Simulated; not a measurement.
# Al4I2La4, PBE with spin-orbit coupling: a self-consistent calculation at fixed positions

Program: an electronic-structure code (development build), plane waves with its own PAW datasets. The cell is strained, with displaced atoms. It was generated, and needn't be a real material.

## Input

Lengths are in Å, energies in eV and positions fractional. Keys for the starting density, mixing and convergence are left out.

```yaml
crystal:
  lattice:
    - [4.485917, 0.036457, 0.024505]
    - [-2.211386, 3.750516, 0.026453]
    - [0.098681, 0.179978, 17.736384]
  atoms:
    - { symbol: Al, position: [0.570059, 0.3382, 0.991691] }
    - { symbol: Al, position: [0.282901, 0.590194, 0.5077] }
    - { symbol: Al, position: [0.669276, 0.34882, 0.484076] }
    - { symbol: Al, position: [0.361954, 0.672141, 0.979313] }
    - { symbol: I, position: [0.340025, 0.747336, 0.241056] }
    - { symbol: I, position: [0.707013, 0.421578, 0.73721] }
    - { symbol: La, position: [0.032271, 0.028861, 0.118156] }
    - { symbol: La, position: [0.92944, 0.96341, 0.612984] }
    - { symbol: La, position: [0.933557, 0.918006, 0.384599] }
    - { symbol: La, position: [0.912125, 0.923639, 0.873327] }
kpoints:
  mp_grid: { grid: [5, 5, 1], shift: [0.5, 0.0, 0.5] }
magnetization:
  noncollinear: true
  spin_orbit: true
scf:
  occupations: { method: fermi_dirac, width: 0.0836 }
hamiltonian:
  pseudopotentials: { kind: paw_fr }
  xc: pbe
basis:
  ecutwfc: 420
```

## Result

- Free energy: -42208.3858 eV per cell, -4220.8386 eV per atom (its zero depends on the PAW datasets)
- Energy extrapolated to zero smearing: -42208.3210 eV per cell
- Valence electrons: 90
- k-points at the start of the run: 13
- Spin: spinor wavefunctions, with every site's spin moment under 0.01 μB

Electrons near each atom are the smooth valence density's integral over a sphere (radii in Å: Al 1.40, I 1.40, La 1.40). The spheres may overlap, only waves up to 11 Å⁻¹ are summed, and the values aren't ionic charges.

| Atom | Electrons |
|---|---|
| Al 1 | 2.36 |
| Al 2 | 2.25 |
| Al 3 | 2.31 |
| Al 4 | 2.37 |
| I 5 | 15.14 |
| I 6 | 15.19 |
| La 7 | 8.18 |
| La 8 | 8.25 |
| La 9 | 8.25 |
| La 10 | 8.26 |

Long-wave Fourier components of the smooth valence density, as the integral over the cell of the density times exp(-iG·r), in electrons:

| h k l | d, Å | Re | Im |
|---|---|---|---|
| 0 0 1 | 17.733 | -1.16 | 0.64 |
| 0 0 2 | 8.866 | -17.9 | -3.04 |
| 0 0 3 | 5.911 | -1.01 | 0.37 |
| 0 0 4 | 4.433 | 4.85 | 6.69 |
| 1 0 0 | 3.882 | 8.40 | 7.63 |
| 1 -1 0 | 3.827 | 8.45 | -4.29 |
| 1 0 1 | 3.808 | -25.8 | -1.27 |
| 1 0 -1 | 3.777 | 22.8 | -6.82 |
| 0 1 0 | 3.768 | 6.94 | 11.6 |
| 1 -1 -1 | 3.742 | -16.4 | -6.56 |
| 1 -1 1 | 3.740 | 16.3 | 8.32 |
| 0 1 1 | 3.701 | 16.7 | -10.7 |
| 0 1 -1 | 3.670 | -14.5 | 9.66 |
| 1 0 2 | 3.582 | 5.59 | -0.98 |

This state isn't known to be the ground state.
